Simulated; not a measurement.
# SnPd, PBE: a self-consistent calculation at fixed positions

Program: an electronic-structure code (development build), plane waves with its own PAW datasets. The cell is a known structure type with other elements put in, then strained and with its atoms displaced. It was generated, and needn't be a real material.

## Input

Lengths are in Å, energies in eV and positions fractional. Keys for the starting density, mixing and convergence are left out.

```yaml
crystal:
  lattice:
    - [3.141397, -0.001091, 0.001171]
    - [-0.001091, 3.140866, 0.0001]
    - [0.001405, 0.000119, 3.770975]
  atoms:
    - { symbol: Sn, position: [0.038751, 0.067323, 0.994658] }
    - { symbol: Pd, position: [0.511567, 0.498603, 0.5201] }
kpoints:
  mp_grid: { grid: [6, 6, 5], shift: [0.5, 0.5, 0.0] }
magnetization:
  spin_polarized: false
scf:
  occupations: { method: fermi_dirac }
  lower_state_search: "off"
hamiltonian:
  pseudopotentials: { kind: paw }
  xc: pbe
basis:
  ecutwfc: 420
```

## Result

- Free energy: -12997.6494 eV per cell, -6498.8247 eV per atom (its zero depends on the PAW datasets)
- Energy extrapolated to zero smearing: -12997.6273 eV per cell
- Valence electrons: 32
- k-points at the start of the run: 90
- Spin: not polarised

Electrons near each atom are the smooth valence density's integral over a sphere (radii in Å: Sn 1.40, Pd 1.40). The spheres may overlap, only waves up to 11 Å⁻¹ are summed, and the values aren't ionic charges.

| Atom | Electrons |
|---|---|
| Sn 1 | 12.30 |
| Pd 2 | 17.31 |

Long-wave Fourier components of the smooth valence density, as its integral over the cell times exp(-iG·r), in electrons:

| h k l | d, Å | Re | Im |
|---|---|---|---|
| 0 0 1 | 3.771 | -3.83 | 2.04 |
| 1 0 0 | 3.141 | -3.85 | -1.17 |
| 0 1 0 | 3.141 | -4.38 | -3.60 |
| 1 0 1 | 2.414 | 15.7 | -3.24 |
| 0 1 1 | 2.413 | 15.5 | -3.60 |
| 0 1 -1 | 2.413 | 15.3 | -1.58 |
| 1 0 -1 | 2.413 | 15.7 | -1.26 |
| 1 -1 0 | 2.222 | 14.4 | 0.36 |
| 1 1 0 | 2.220 | 13.2 | -4.20 |
| 1 -1 1 | 1.915 | -1.96 | 2.46 |
| 1 -1 -1 | 1.914 | -2.04 | 0.41 |
| 1 1 1 | 1.914 | -2.82 | -1.60 |
| 1 1 -1 | 1.913 | -3.13 | -3.59 |
| 0 0 2 | 1.885 | 11.3 | -1.36 |

This state isn't known to be the ground state.
